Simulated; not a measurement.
# In2H8, PBE with spin-orbit coupling: a self-consistent calculation at fixed positions

Program: an electronic-structure code (development build), plane waves with its own PAW datasets. The cell is a known structure type with other elements put in, at an estimated volume. It was generated, and needn't be a real material.

## Input

Lengths are in Å, energies in eV and positions fractional. Keys for the starting density, mixing and convergence are left out.

```yaml
crystal:
  lattice:
    - [0.0, 4.496485, 0.0]
    - [4.387441, -2.248242, 0.0]
    - [-0.151473, 2.248242, -7.552058]
  atoms:
    - { symbol: In, position: [0.9258, 0.75, 0.75] }
    - { symbol: In, position: [0.0742, 0.25, 0.25] }
    - { symbol: H, position: [0.9698, 0.4509, 0.8035] }
    - { symbol: H, position: [0.3224, 0.0491, 0.6965] }
    - { symbol: H, position: [0.0302, 0.5491, 0.1965] }
    - { symbol: H, position: [0.6776, 0.9509, 0.3035] }
    - { symbol: H, position: [0.7493, 0.6467, 0.5765] }
    - { symbol: H, position: [0.6791, 0.8533, 0.9235] }
    - { symbol: H, position: [0.2507, 0.3533, 0.4235] }
    - { symbol: H, position: [0.3209, 0.1467, 0.0765] }
kpoints:
  mp_grid: { grid: [5, 4, 3], shift: [0.0, 0.5, 0.5] }
magnetization:
  noncollinear: true
  spin_orbit: true
scf:
  occupations: { method: fermi_dirac }
hamiltonian:
  pseudopotentials: { kind: paw_fr }
  xc: pbe
basis:
  ecutwfc: 420
```

## Result

- Free energy: -11318.3326 eV per cell, -1131.8333 eV per atom (its zero depends on the PAW datasets)
- Energy extrapolated to zero smearing: -11318.2231 eV per cell
- Valence electrons: 34
- k-points at the start of the run: 30
- Spin: spinor wavefunctions, with every site's spin moment under 0.01 μB

Electrons near each atom are the smooth valence density's integral over a sphere (radii in Å: In 1.40, H 0.66). The spheres may overlap, only waves up to 11 Å⁻¹ are summed, and the values aren't ionic charges.

| Atom | Electrons |
|---|---|
| In 1 | 11.87 |
| In 2 | 11.87 |
| H 3 | 0.62 |
| H 4 | 0.62 |
| H 5 | 0.62 |
| H 6 | 0.62 |
| H 7 | 0.63 |
| H 8 | 0.63 |
| H 9 | 0.63 |
| H 10 | 0.63 |

Long-wave Fourier components of the smooth valence density, as its integral over the cell times exp(-iG·r), in electrons:

| h k l | d, Å | Re | Im |
|---|---|---|---|
| 1 -1 1 | 3.877 | 16.4 | 0.00 |
| 1 0 0 | 3.877 | 16.4 | 0.00 |
| 1 -1 0 | 3.859 | 8.30 | 0.00 |
| 1 0 1 | 3.859 | -8.30 | 0.00 |
| 0 1 -1 | 3.827 | 18.9 | 0.00 |
| 0 0 2 | 3.776 | -18.5 | 0.00 |
| 0 1 1 | 3.760 | -17.4 | 0.00 |
| 1 -1 2 | 3.147 | -7.46 | 0.00 |
| 1 0 -1 | 3.147 | 7.46 | 0.00 |
| 1 0 2 | 3.119 | -15.7 | 0.00 |
| 1 -1 -1 | 3.119 | -15.7 | 0.00 |
| 1 1 0 | 2.426 | -9.31 | 0.00 |
| 1 -2 1 | 2.426 | 9.31 | 0.00 |
| 1 0 -2 | 2.422 | -10.9 | 0.00 |

A later search on this cell and these settings reached a state 4.0 meV per atom lower, so the state above isn't the ground state.
